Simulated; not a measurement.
# Cu2Te2, r2SCAN: a self-consistent calculation at fixed positions

Program: an electronic-structure code (development build), plane waves with its own PAW datasets. The cell is strained, with displaced atoms. It was generated, and needn't be a real material.

## Input

Lengths are in Å, energies in eV and positions fractional. Keys for the starting density, mixing and convergence are left out.

```yaml
crystal:
  lattice:
    - [3.246448, -0.033457, 0.046947]
    - [-0.043386, 3.968657, -0.005625]
    - [0.10389, -0.009598, 6.818491]
  atoms:
    - { symbol: Cu, position: [0.982698, 0.505686, 0.449938] }
    - { symbol: Cu, position: [0.494899, 0.010024, 0.553684] }
    - { symbol: Te, position: [0.004994, 0.985412, 0.211429] }
    - { symbol: Te, position: [0.521142, 0.490552, 0.797462] }
kpoints:
  mp_grid: { grid: [6, 5, 3], shift: [0.0, 0.0, 0.5] }
magnetization:
  spin_polarized: false
scf:
  occupations: { method: fermi_dirac }
  lower_state_search: "off"
hamiltonian:
  pseudopotentials: { kind: paw }
  xc: r2scan
basis:
  ecutwfc: 500
```

## Result

- Free energy: -27252.1512 eV per cell, -6813.0378 eV per atom (its zero depends on the PAW datasets)
- Energy extrapolated to zero smearing: -27252.1236 eV per cell
- Valence electrons: 70
- k-points at the start of the run: 46
- Spin: not polarised

Electrons near each atom are the smooth valence density's integral over a sphere (radii in Å: Cu 1.40, Te 1.40). The spheres may overlap, only waves up to 11 Å⁻¹ are summed, and the values aren't ionic charges.

| Atom | Electrons |
|---|---|
| Cu 1 | 18.61 |
| Cu 2 | 18.59 |
| Te 3 | 14.09 |
| Te 4 | 14.08 |

Long-wave Fourier components of the smooth valence density, as its integral over the cell times exp(-iG·r), in electrons:

| h k l | d, Å | Re | Im |
|---|---|---|---|
| 0 0 1 | 6.816 | -26.4 | 0.18 |
| 0 1 0 | 3.968 | -0.05 | -0.07 |
| 0 1 -1 | 3.433 | -2.44 | 10.5 |
| 0 1 1 | 3.426 | 1.57 | -9.62 |
| 0 0 2 | 3.408 | 6.63 | 0.44 |
| 1 0 0 | 3.245 | 0.00 | 2.18 |
| 1 0 1 | 2.964 | -1.33 | -27.9 |
| 1 0 -1 | 2.897 | 0.30 | 25.9 |
| 0 1 -2 | 2.588 | -0.61 | 24.2 |
| 0 1 2 | 2.582 | -1.05 | -25.2 |
| 1 -1 0 | 2.538 | -10.8 | -5.72 |
| 1 1 0 | 2.486 | -10.8 | -0.65 |
| 1 -1 1 | 2.398 | 28.6 | 1.81 |
| 1 0 2 | 2.386 | -1.92 | 8.24 |

This state isn't known to be the ground state.
